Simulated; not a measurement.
# S2Tl4, HSE06: a self-consistent calculation at fixed positions

Program: an electronic-structure code (development build), plane waves with its own PAW datasets. The cell is a known structure type with other elements put in, then strained and with its atoms displaced. It was generated, and needn't be a real material.

## Input

Lengths are in Å, energies in eV and positions fractional. Keys for the starting density, mixing and convergence are left out.

```yaml
crystal:
  lattice:
    - [0.08036, 0.028716, 5.62407]
    - [3.692517, -3.468365, 2.84369]
    - [3.432035, 3.288243, -2.745178]
  atoms:
    - { symbol: S, position: [0.234945, 0.974138, 0.01697] }
    - { symbol: S, position: [0.728251, 0.046648, 0.032158] }
    - { symbol: Tl, position: [0.630696, 0.582053, 0.785416] }
    - { symbol: Tl, position: [0.121978, 0.199562, 0.536043] }
    - { symbol: Tl, position: [0.373999, 0.524416, 0.273919] }
    - { symbol: Tl, position: [0.931139, 0.719368, 0.502281] }
kpoints:
  mp_grid: { grid: [3, 2, 2], shift: [0, 0, 0] }
magnetization:
  spin_polarized: false
scf:
  occupations: { method: fermi_dirac, width: 0.1223 }
hamiltonian:
  pseudopotentials: { kind: paw }
  xc: hse06
basis:
  ecutwfc: 420
```

## Result

The hybrid ran on the mesh above. Its free energy and density were then corrected to a 4×4×4 mesh, by adding the change that a PBE run showed between the two meshes.

- Free energy: -47592.6813 eV per cell, -7932.1135 eV per atom (its zero depends on the PAW datasets)
- Valence electrons: 64
- k-points at the start of the run: 8
- Spin: not polarised

Electrons near each atom are the smooth valence density's integral over a sphere (radii in Å: S 1.32, Tl 1.40). The spheres may overlap, only waves up to 11 Å⁻¹ are summed, and the values aren't ionic charges.

| Atom | Electrons |
|---|---|
| S 1 | 5.19 |
| S 2 | 5.18 |
| Tl 3 | 11.43 |
| Tl 4 | 11.37 |
| Tl 5 | 11.43 |
| Tl 6 | 11.38 |

Long-wave Fourier components of the smooth valence density, as its integral over the cell times exp(-iG·r), in electrons:

| h k l | d, Å | Re | Im |
|---|---|---|---|
| 0 1 0 | 5.040 | -8.73 | 6.22 |
| 0 0 1 | 4.785 | -10.1 | 0.87 |
| 1 1 0 | 4.474 | 1.83 | -4.34 |
| 1 0 0 | 4.352 | 2.13 | -2.39 |
| 1 0 -1 | 4.351 | -4.15 | 2.84 |
| 1 1 -1 | 4.303 | -6.06 | 4.31 |
| 0 1 1 | 3.558 | 4.02 | 0.39 |
| 0 1 -1 | 3.389 | 6.07 | -0.73 |
| 1 2 0 | 2.819 | -12.8 | -0.63 |
| 2 1 -1 | 2.811 | 19.0 | -3.22 |
| 1 -1 -1 | 2.770 | -13.8 | -1.89 |
| 1 1 1 | 2.739 | 17.7 | -5.73 |
| 1 2 -1 | 2.733 | 21.9 | 0.02 |
| 1 -1 0 | 2.728 | 15.4 | -0.15 |

This state isn't known to be the ground state.
